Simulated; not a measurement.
# LuNaSe2, Hartree-Fock: a self-consistent calculation at fixed positions

Program: an electronic-structure code (development build), plane waves with its own PAW datasets. The cell is a known structure type with other elements put in, then strained and with its atoms displaced. It was generated, and needn't be a real material.

## Input

Lengths are in Å, energies in eV and positions fractional. Keys for the starting density, mixing and convergence are left out.

```yaml
crystal:
  lattice:
    - [4.034316, 0.004946, 0.017148]
    - [-2.012875, 3.537763, -0.007663]
    - [0.026305, -2.358365, 6.910457]
  atoms:
    - { symbol: Lu, position: [0.517154, 0.012283, 0.498178] }
    - { symbol: Na, position: [0.004538, 0.988214, 0.00766] }
    - { symbol: Se, position: [0.245662, 0.494285, 0.721674] }
    - { symbol: Se, position: [0.773556, 0.514677, 0.282198] }
kpoints:
  mp_grid: { grid: [3, 3, 2], shift: [0, 0, 0] }
magnetization:
  spin_polarized: false
scf:
  occupations: { method: fermi_dirac }
hamiltonian:
  pseudopotentials: { kind: paw }
  xc: hf
basis:
  ecutwfc: 420
```

## Result

The hybrid ran on the mesh above. Its free energy and density were then corrected to a 5×5×3 mesh, by adding the change that a PBE run showed between the two meshes.

- Free energy: -26953.6245 eV per cell, -6738.4061 eV per atom (its zero depends on the PAW datasets)
- Valence electrons: 66
- k-points at the start of the run: 10
- Spin: not polarised

Electrons near each atom are the smooth valence density's integral over a sphere (radii in Å: Lu 1.40, Na 1.40, Se 1.40). The spheres may overlap, only waves up to 11 Å⁻¹ are summed, and the values aren't ionic charges.

| Atom | Electrons |
|---|---|
| Lu 1 | 22.65 |
| Na 2 | 8.21 |
| Se 3 | 15.24 |
| Se 4 | 15.27 |

Long-wave Fourier components of the smooth valence density, as its integral over the cell times exp(-iG·r), in electrons:

| h k l | d, Å | Re | Im |
|---|---|---|---|
| 0 0 1 | 6.911 | -20.0 | -0.57 |
| 0 1 -1 | 3.489 | -8.38 | 2.44 |
| 1 0 0 | 3.464 | -9.18 | 1.66 |
| 0 0 2 | 3.455 | 3.18 | 0.28 |
| 1 -1 0 | 3.449 | -12.0 | -0.14 |
| 0 1 0 | 3.351 | 1.50 | -0.23 |
| 1 -1 1 | 3.325 | 2.02 | -0.37 |
| 1 0 -1 | 3.316 | 1.57 | -0.89 |
| 0 1 -2 | 2.923 | 43.7 | -0.64 |
| 1 0 1 | 2.916 | 44.0 | -3.62 |
| 1 -1 -1 | 2.892 | 44.4 | -1.49 |
| 0 1 1 | 2.693 | -4.48 | 1.02 |
| 1 -1 2 | 2.685 | -1.78 | -1.59 |
| 1 0 -2 | 2.668 | -3.62 | 2.30 |

This state isn't known to be the ground state.
